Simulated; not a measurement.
# Ge3Cu, a composed functional: a self-consistent calculation at fixed positions

Program: an electronic-structure code (development build), plane waves with its own PAW datasets. The cell is a known structure type with other elements put in, then strained and with its atoms displaced. It was generated, and needn't be a real material.

## Input

Lengths are in Å, energies in eV and positions fractional. Keys for the starting density, mixing and convergence are left out.

```yaml
crystal:
  lattice:
    - [0.2306, 3.157393, 3.179185]
    - [3.248785, 0.141351, 3.268435]
    - [3.33682, 3.334678, 0.053315]
  atoms:
    - { symbol: Ge, position: [0.233194, 0.233853, 0.267243] }
    - { symbol: Ge, position: [0.76789, 0.733972, 0.749713] }
    - { symbol: Ge, position: [0.470884, 0.485636, 0.529696] }
    - { symbol: Cu, position: [0.00355, 0.038123, 0.982244], spin: 1.0 }
kpoints:
  mp_grid: { grid: [3, 3, 3], shift: [0, 0, 0] }
magnetization:
  spin_polarized: true
scf:
  occupations: { method: fermi_dirac, width: 0.0205 }
hamiltonian:
  pseudopotentials: { kind: paw }
  xc: { preset: r2scan0, exx: 0.286 }
basis:
  ecutwfc: 500
```

## Result

The hybrid ran on the mesh above. Its free energy and density were then corrected to a 5×5×5 mesh, by adding the change that an r2SCAN run showed between the two meshes.

- Free energy: -19531.6974 eV per cell, -4882.9244 eV per atom (its zero depends on the PAW datasets)
- Valence electrons: 61
- k-points at the start of the run: 14
- Spin: collinear, with every site's spin moment under 0.01 μB

Electrons near each atom are the smooth valence density's integral over a sphere (radii in Å: Ge 1.40, Cu 1.40). The spheres may overlap, only waves up to 11 Å⁻¹ are summed, and the values aren't ionic charges.

| Atom | Electrons |
|---|---|
| Ge 1 | 12.85 |
| Ge 2 | 12.93 |
| Ge 3 | 12.93 |
| Cu 4 | 18.51 |

Long-wave Fourier components of the smooth valence density, as its integral over the cell times exp(-iG·r), in electrons:

| h k l | d, Å | Re | Im |
|---|---|---|---|
| 1 1 1 | 3.837 | 3.83 | -3.40 |
| 0 0 1 | 3.753 | 4.05 | 3.84 |
| 0 1 0 | 3.615 | 4.72 | -4.69 |
| 1 0 0 | 3.482 | 7.55 | -2.24 |
| 1 1 0 | 3.195 | 4.38 | -3.15 |
| 1 0 1 | 3.163 | 5.04 | 2.43 |
| 0 1 1 | 3.163 | 4.93 | -3.82 |
| 1 1 2 | 2.358 | 37.6 | -1.47 |
| 1 2 1 | 2.301 | 35.7 | -1.07 |
| 0 1 -1 | 2.264 | 35.3 | 0.31 |
| 2 1 1 | 2.231 | 35.4 | 0.61 |
| 1 0 -1 | 2.198 | 34.9 | 1.95 |
| 1 -1 0 | 2.132 | 34.4 | 1.73 |
| 1 2 2 | 1.987 | 3.70 | -3.06 |

This state isn't known to be the ground state.
